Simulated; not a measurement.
# P4F8, r2SCAN: a self-consistent calculation at fixed positions

Program: an electronic-structure code (development build), plane waves with its own PAW datasets. The cell is disordered. It was generated, and needn't be a real material.

## Input

Lengths are in Å, energies in eV and positions fractional. Keys for the starting density, mixing and convergence are left out.

```yaml
crystal:
  lattice:
    - [5.766501, -0.309131, 1.289863]
    - [0.245317, 4.432736, -0.867339]
    - [0.573812, -0.557551, 5.906977]
  atoms:
    - { symbol: P, position: [0.622999, 0.194116, 0.225331] }
    - { symbol: P, position: [0.353072, 0.271186, 0.867057] }
    - { symbol: P, position: [0.020412, 0.854587, 0.725497] }
    - { symbol: P, position: [0.94308, 0.653042, 0.144644] }
    - { symbol: F, position: [0.423474, 0.880356, 0.483021] }
    - { symbol: F, position: [0.275531, 0.538398, 0.293838] }
    - { symbol: F, position: [0.621135, 0.723966, 0.923677] }
    - { symbol: F, position: [0.767626, 0.304107, 0.835458] }
    - { symbol: F, position: [0.22994, 0.270194, 0.519667] }
    - { symbol: F, position: [0.91483, 0.376452, 0.496169] }
    - { symbol: F, position: [0.73518, 0.001352, 0.534335] }
    - { symbol: F, position: [0.601587, 0.603245, 0.584394] }
kpoints:
  mp_grid: { grid: [3, 4, 4], shift: [0.0, 0.0, 0.0] }
magnetization:
  spin_polarized: false
scf:
  occupations: { method: fermi_dirac }
  lower_state_search: "off"
hamiltonian:
  pseudopotentials: { kind: paw }
  xc: r2scan
basis:
  ecutwfc: 500
```

## Result

- Free energy: -9488.4122 eV per cell, -790.7010 eV per atom (its zero depends on the PAW datasets)
- Energy extrapolated to zero smearing: -9488.2896 eV per cell
- Valence electrons: 76
- k-points at the start of the run: 26
- Spin: not polarised

Electrons near each atom are the smooth valence density's integral over a sphere (radii in Å: P 1.39, F 0.96). The spheres may overlap, only waves up to 11 Å⁻¹ are summed, and the values aren't ionic charges.

| Atom | Electrons |
|---|---|
| P 1 | 3.55 |
| P 2 | 3.62 |
| P 3 | 3.57 |
| P 4 | 3.75 |
| F 5 | 6.61 |
| F 6 | 6.60 |
| F 7 | 6.61 |
| F 8 | 6.61 |
| F 9 | 6.59 |
| F 10 | 6.57 |
| F 11 | 6.61 |
| F 12 | 6.56 |

Long-wave Fourier components of the smooth valence density, as its integral over the cell times exp(-iG·r), in electrons:

| h k l | d, Å | Re | Im |
|---|---|---|---|
| 1 0 0 | 5.609 | -8.07 | 9.15 |
| 0 0 1 | 5.435 | -19.6 | 6.75 |
| 1 0 1 | 4.719 | -10.4 | 3.46 |
| 0 1 0 | 4.341 | -7.98 | -1.62 |
| 0 1 -1 | 3.974 | -4.62 | 0.55 |
| 1 -1 1 | 3.567 | 6.90 | -4.44 |
| 1 1 0 | 3.522 | -4.86 | -7.12 |
| 1 0 -1 | 3.402 | 12.0 | 5.94 |
| 1 -1 0 | 3.351 | -1.39 | 12.9 |
| 0 1 1 | 3.008 | 0.09 | 6.61 |
| 1 1 -1 | 2.993 | -4.49 | 2.74 |
| 1 1 1 | 2.920 | 15.0 | 5.79 |
| 2 0 1 | 2.893 | 7.99 | -6.30 |
| 1 0 2 | 2.820 | -3.10 | 2.66 |

This state isn't known to be the ground state.
